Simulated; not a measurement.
# Si6Lu3S6, PBE: a self-consistent calculation at fixed positions

Program: an electronic-structure code (development build), plane waves with its own PAW datasets. The cell is a slab in vacuum. It was generated, and needn't be a real material.

## Input

Lengths are in Å, energies in eV and positions fractional. Keys for the starting density, mixing and convergence are left out.

```yaml
crystal:
  lattice:
    - [4.18509, 0.0, 0.0]
    - [2.10389, 5.659827, 0.0]
    - [0.0, 0.0, 27.43897381]
  atoms:
    - { symbol: Si, position: [0.545504, 0.837419, 0.30977835] }
    - { symbol: Si, position: [0.482499, 0.115591, 0.45096918] }
    - { symbol: Si, position: [0.385126, 0.369699, 0.59451476] }
    - { symbol: Si, position: [0.995775, 0.160889, 0.69022165] }
    - { symbol: Si, position: [0.197685, 0.544644, 0.41594796] }
    - { symbol: Si, position: [0.122736, 0.894041, 0.56018935] }
    - { symbol: Lu, position: [0.941512, 0.247513, 0.36979455] }
    - { symbol: Lu, position: [0.810113, 0.500108, 0.49906879] }
    - { symbol: Lu, position: [0.776826, 0.734566, 0.65406655] }
    - { symbol: S, position: [0.185422, 0.658833, 0.32523224] }
    - { symbol: S, position: [0.129274, 0.927765, 0.47256489] }
    - { symbol: S, position: [0.980204, 0.210965, 0.60920422] }
    - { symbol: S, position: [0.623426, 0.748974, 0.39529702] }
    - { symbol: S, position: [0.495239, 0.990228, 0.53937723] }
    - { symbol: S, position: [0.387916, 0.404106, 0.68324677] }
kpoints:
  mp_grid: { grid: [5, 3, 1], shift: [0.5, 0.5, 0.0] }
magnetization:
  spin_polarized: false
scf:
  occupations: { method: gaussian, width: 0.0155 }
  lower_state_search: "off"
hamiltonian:
  pseudopotentials: { kind: paw }
  xc: pbe
efield:
  axis: 3
  dipole_correction: true
  amplitude: 0.211
basis:
  ecutwfc: 420
```

## Result

- Free energy: -53420.6563 eV per cell, -3561.3771 eV per atom (its zero depends on the PAW datasets)
- Energy extrapolated to zero smearing: -53420.6555 eV per cell
- Valence electrons: 135
- k-points at the start of the run: 8
- Spin: not polarised

Electrons near each atom are the smooth valence density's integral over a sphere (radii in Å: Si 1.40, Lu 1.40, S 1.32). The spheres may overlap, only waves up to 11 Å⁻¹ are summed, and the values aren't ionic charges.

| Atom | Electrons |
|---|---|
| Si 1 | 3.23 |
| Si 2 | 3.38 |
| Si 3 | 3.37 |
| Si 4 | 3.18 |
| Si 5 | 3.40 |
| Si 6 | 3.96 |
| Lu 7 | 22.74 |
| Lu 8 | 22.68 |
| Lu 9 | 22.67 |
| S 10 | 5.40 |
| S 11 | 5.50 |
| S 12 | 5.71 |
| S 13 | 5.47 |
| S 14 | 5.76 |
| S 15 | 5.36 |

Long-wave Fourier components of the smooth valence density, as its integral over the cell times exp(-iG·r), in electrons:

| h k l | d, Å | Re | Im |
|---|---|---|---|
| 0 0 1 | 27.439 | -98.9 | 3.31 |
| 0 0 2 | 13.720 | 23.5 | 0.77 |
| 0 0 3 | 9.146 | 27.6 | -9.62 |
| 0 0 4 | 6.860 | -23.5 | 12.9 |
| 0 1 0 | 5.660 | -17.5 | 2.31 |
| 0 1 1 | 5.543 | -2.31 | -0.90 |
| 0 1 -1 | 5.543 | 31.9 | 2.00 |
| 0 0 5 | 5.488 | -13.8 | -4.47 |
| 0 1 2 | 5.232 | 14.3 | -4.91 |
| 0 1 -2 | 5.232 | -33.4 | -4.98 |
| 0 1 3 | 4.813 | -5.85 | 6.66 |
| 0 1 -3 | 4.813 | 20.7 | -0.22 |
| 0 0 6 | 4.573 | 43.7 | -10.0 |
| 0 1 4 | 4.366 | -21.0 | 0.73 |

This state isn't known to be the ground state.
